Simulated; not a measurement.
# Zn2, r2SCAN: a self-consistent calculation at fixed positions

Program: an electronic-structure code (development build), plane waves with its own PAW datasets. The system is an isolated atom, molecule or cluster in a periodic box.

## Input

Lengths are in Å, energies in eV and positions fractional. Keys for the starting density, mixing and convergence are left out.

```yaml
crystal:
  lattice:
    - [11.986582, 0.0, 0.0]
    - [0.0, 8.52666, 0.0]
    - [0.0, 0.0, 8.261788]
  atoms:
    - { symbol: Zn, position: [0.668501824, 0.539338044, 0.480764484], spin: 1.0 }
    - { symbol: Zn, position: [0.331498176, 0.460661956, 0.519235516], spin: 1.0 }
kpoints:
  mp_grid: { grid: [1, 1, 1], shift: [0.0, 0.0, 0.0] }
magnetization:
  spin_polarized: true
scf:
  occupations: { method: fermi_dirac }
hamiltonian:
  pseudopotentials: { kind: paw }
  xc: r2scan
basis:
  ecutwfc: 500
```

## Result

- Free energy: -6648.4267 eV per cell, -3324.2133 eV per atom (its zero depends on the PAW datasets)
- Energy extrapolated to zero smearing: -6648.4267 eV per cell
- Valence electrons: 24
- k-points at the start of the run: 1
- Spin: collinear, with every site's spin moment under 0.01 μB

Electrons near each atom are the smooth valence density's integral over a sphere (radii in Å: Zn 1.40). The spheres may overlap, only waves up to 11 Å⁻¹ are summed, and the values aren't ionic charges.

| Atom | Electrons |
|---|---|
| Zn 1 | 10.82 |
| Zn 2 | 10.82 |

Long-wave Fourier components of the smooth valence density, as its integral over the cell times exp(-iG·r), in electrons:

| h k l | d, Å | Re | Im |
|---|---|---|---|
| 1 0 0 | 11.987 | -11.4 | 0.00 |
| 0 1 0 | 8.527 | -22.0 | 0.00 |
| 0 0 1 | 8.262 | -22.4 | 0.00 |
| 1 1 0 | 6.948 | 5.79 | 0.00 |
| 1 -1 0 | 6.948 | 15.2 | 0.00 |
| 1 0 1 | 6.803 | 13.0 | 0.00 |
| 1 0 -1 | 6.803 | 8.40 | 0.00 |
| 2 0 0 | 5.993 | -11.2 | 0.00 |
| 0 1 1 | 5.933 | 21.3 | 0.00 |
| 0 1 -1 | 5.933 | 20.1 | 0.00 |
| 1 1 1 | 5.318 | -7.90 | 0.00 |
| 1 1 -1 | 5.318 | -3.01 | 0.00 |
| 1 -1 1 | 5.318 | -16.2 | 0.00 |
| 1 -1 -1 | 5.318 | -12.5 | 0.00 |

This state isn't known to be the ground state.
